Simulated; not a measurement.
# TlBO4, a composed functional: a self-consistent calculation at fixed positions

Program: an electronic-structure code (development build), plane waves with its own PAW datasets. The cell is a known structure type with other elements put in, at an estimated volume. It was generated, and needn't be a real material.

## Input

Lengths are in Å, energies in eV and positions fractional. Keys for the starting density, mixing and convergence are left out.

```yaml
crystal:
  lattice:
    - [0.0, 4.657853, 0.0]
    - [4.657853, 0.0, 0.0]
    - [2.328927, 2.328927, -3.550333]
  atoms:
    - { symbol: Tl, position: [0.0, 0.0, 0.0] }
    - { symbol: B, position: [0.75, 0.25, 0.5] }
    - { symbol: O, position: [0.4, 0.3, 0.72] }
    - { symbol: O, position: [0.7, 0.12, 0.28] }
    - { symbol: O, position: [0.88, 0.98, 0.72] }
    - { symbol: O, position: [0.02, 0.6, 0.28] }
kpoints:
  mp_grid: { grid: [5, 5, 5], shift: [0.0, 0.0, 0.5] }
magnetization:
  spin_polarized: false
scf:
  occupations: { method: fermi_dirac }
  lower_state_search: "off"
hamiltonian:
  pseudopotentials: { kind: paw }
  xc: { exchange: r2scan, correlation: pbe }
basis:
  ecutwfc: 500
```

## Result

- Free energy: -13874.2590 eV per cell, -2312.3765 eV per atom (its zero depends on the PAW datasets)
- Energy extrapolated to zero smearing: -13874.1423 eV per cell
- Valence electrons: 40
- k-points at the start of the run: 21
- Spin: not polarised

Electrons near each atom are the smooth valence density's integral over a sphere (radii in Å: Tl 1.40, B 1.15, O 0.95). The spheres may overlap, only waves up to 11 Å⁻¹ are summed, and the values aren't ionic charges.

| Atom | Electrons |
|---|---|
| Tl 1 | 13.83 |
| B 2 | 4.07 |
| O 3 | 5.91 |
| O 4 | 5.91 |
| O 5 | 5.91 |
| O 6 | 5.91 |

Long-wave Fourier components of the smooth valence density, as its integral over the cell times exp(-iG·r), in electrons:

| h k l | d, Å | Re | Im |
|---|---|---|---|
| 0 1 0 | 3.895 | 11.5 | -6.23 |
| 1 0 0 | 3.895 | 11.5 | 6.23 |
| 0 1 1 | 3.895 | 11.5 | 6.23 |
| 1 0 1 | 3.895 | 11.5 | -6.23 |
| 0 0 1 | 3.550 | 2.79 | 0.00 |
| 1 1 1 | 3.294 | 5.54 | 0.00 |
| 1 -1 0 | 3.294 | 5.54 | 0.00 |
| 1 1 0 | 2.415 | 6.10 | 12.6 |
| 1 1 2 | 2.415 | 6.10 | -12.6 |
| 1 -1 1 | 2.415 | 6.10 | 12.6 |
| 1 -1 -1 | 2.415 | 6.10 | -12.6 |
| 0 2 1 | 2.329 | -4.63 | 0.00 |
| 2 0 1 | 2.329 | -4.63 | 0.00 |
| 0 1 -1 | 2.110 | 1.58 | -1.44 |

This state isn't known to be the ground state.
